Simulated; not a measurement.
# O8InSi2Bi, r2SCAN: a self-consistent calculation at fixed positions

Program: an electronic-structure code (development build), plane waves with its own PAW datasets. The cell is a known structure type with other elements put in, at an estimated volume. It was generated, and needn't be a real material.

## Input

Lengths are in Å, energies in eV and positions fractional. Keys for the starting density, mixing and convergence are left out.

```yaml
crystal:
  lattice:
    - [5.763915, 0.0, 0.0]
    - [-2.881957, 4.991698, 0.0]
    - [0.0, 0.0, 7.499011]
  atoms:
    - { symbol: O, position: [0.3333, 0.6667, 0.5] }
    - { symbol: O, position: [0.6667, 0.3333, 0.5] }
    - { symbol: In, position: [0.0, 0.0, 0.0] }
    - { symbol: Si, position: [0.3333, 0.6667, 0.244] }
    - { symbol: Si, position: [0.6667, 0.3333, 0.756] }
    - { symbol: O, position: [0.16, 0.84, 0.19] }
    - { symbol: O, position: [0.16, 0.32, 0.19] }
    - { symbol: O, position: [0.68, 0.84, 0.19] }
    - { symbol: O, position: [0.84, 0.16, 0.81] }
    - { symbol: O, position: [0.32, 0.16, 0.81] }
    - { symbol: O, position: [0.84, 0.68, 0.81] }
    - { symbol: Bi, position: [0.0, 0.0, 0.5] }
kpoints:
  mp_grid: { grid: [4, 4, 3], shift: [0.0, 0.0, 0.0] }
magnetization:
  spin_polarized: false
scf:
  occupations: { method: fermi_dirac }
  lower_state_search: "off"
hamiltonian:
  pseudopotentials: { kind: paw }
  xc: r2scan
basis:
  ecutwfc: 500
```

## Result

- Free energy: -23844.8061 eV per cell, -1987.0672 eV per atom (its zero depends on the PAW datasets)
- Energy extrapolated to zero smearing: -23844.6225 eV per cell
- Valence electrons: 84
- k-points at the start of the run: 17
- Spin: not polarised

Electrons near each atom are the smooth valence density's integral over a sphere (radii in Å: O 0.95, In 1.40, Si 1.40, Bi 1.40). The spheres may overlap, only waves up to 11 Å⁻¹ are summed, and the values aren't ionic charges.

| Atom | Electrons |
|---|---|
| O 1 | 5.42 |
| O 2 | 5.42 |
| In 3 | 11.54 |
| Si 4 | 4.65 |
| Si 5 | 4.65 |
| O 6 | 5.66 |
| O 7 | 5.66 |
| O 8 | 5.66 |
| O 9 | 5.66 |
| O 10 | 5.66 |
| O 11 | 5.66 |
| Bi 12 | 12.13 |

Long-wave Fourier components of the smooth valence density, as its integral over the cell times exp(-iG·r), in electrons:

| h k l | d, Å | Re | Im |
|---|---|---|---|
| 0 0 1 | 7.499 | 0.04 | 0.00 |
| 1 0 0 | 4.992 | 20.6 | 0.00 |
| 0 1 0 | 4.992 | 20.6 | 0.00 |
| 1 -1 0 | 4.992 | 20.6 | 0.00 |
| 1 0 1 | 4.155 | -3.56 | 0.00 |
| 1 0 -1 | 4.155 | 17.4 | 0.00 |
| 0 1 1 | 4.155 | 17.4 | 0.00 |
| 0 1 -1 | 4.155 | -3.56 | 0.00 |
| 1 -1 1 | 4.155 | 17.4 | 0.00 |
| 1 -1 -1 | 4.155 | -3.55 | 0.00 |
| 0 0 2 | 3.749 | 2.82 | 0.00 |
| 1 0 2 | 2.998 | 2.51 | 0.00 |
| 1 0 -2 | 2.998 | 12.3 | 0.00 |
| 0 1 2 | 2.998 | 12.3 | 0.00 |

This state isn't known to be the ground state.
